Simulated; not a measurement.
# Pt3La, PBE: a self-consistent calculation at fixed positions

Program: an electronic-structure code (development build), plane waves with its own PAW datasets. The cell is a slab in vacuum. It was generated, and needn't be a real material.

## Input

Lengths are in Å, energies in eV and positions fractional. Keys for the starting density, mixing and convergence are left out.

```yaml
crystal:
  lattice:
    - [5.861223, 0.0, 0.0]
    - [-0.003387, 4.157096, 0.0]
    - [0.0, 0.0, 11.942082]
  atoms:
    - { symbol: Pt, position: [0.874508, 0.981137, 0.188167] }
    - { symbol: Pt, position: [0.09463, 0.490132, 0.064429] }
    - { symbol: Pt, position: [0.650099, 0.555855, 0.075046] }
    - { symbol: La, position: [0.368992, 0.008163, 0.17633] }
kpoints:
  mp_grid: { grid: [3, 4, 1], shift: [0.0, 0.5, 0.0] }
magnetization:
  spin_polarized: false
scf:
  occupations: { method: fermi_dirac }
  lower_state_search: "off"
hamiltonian:
  pseudopotentials: { kind: paw }
  xc: pbe
basis:
  ecutwfc: 420
```

## Result

- Free energy: -43817.9115 eV per cell, -10954.4779 eV per atom (its zero depends on the PAW datasets)
- Energy extrapolated to zero smearing: -43817.8467 eV per cell
- Valence electrons: 65
- k-points at the start of the run: 6
- Spin: not polarised

Electrons near each atom are the smooth valence density's integral over a sphere (radii in Å: Pt 1.40, La 1.40). The spheres may overlap, only waves up to 11 Å⁻¹ are summed, and the values aren't ionic charges.

| Atom | Electrons |
|---|---|
| Pt 1 | 16.88 |
| Pt 2 | 16.85 |
| Pt 3 | 16.92 |
| La 4 | 8.33 |

Long-wave Fourier components of the smooth valence density, as its integral over the cell times exp(-iG·r), in electrons:

| h k l | d, Å | Re | Im |
|---|---|---|---|
| 0 0 1 | 11.942 | 42.7 | -39.9 |
| 0 0 2 | 5.971 | 3.92 | -41.9 |
| 1 0 0 | 5.861 | 9.42 | 9.20 |
| 1 0 1 | 5.262 | 12.6 | -1.72 |
| 1 0 -1 | 5.262 | -2.10 | 10.9 |
| 1 0 2 | 4.183 | 5.09 | -8.08 |
| 1 0 -2 | 4.183 | -7.79 | 1.89 |
| 0 1 0 | 4.157 | -6.76 | 5.22 |
| 0 0 3 | 3.981 | -11.8 | -19.5 |
| 0 1 1 | 3.926 | -12.6 | -2.66 |
| 0 1 -1 | 3.926 | -18.6 | 10.2 |
| 0 1 2 | 3.412 | -22.8 | 6.69 |
| 0 1 -2 | 3.412 | -30.0 | -4.62 |
| 1 -1 0 | 3.392 | 6.89 | 4.52 |

This state isn't known to be the ground state.
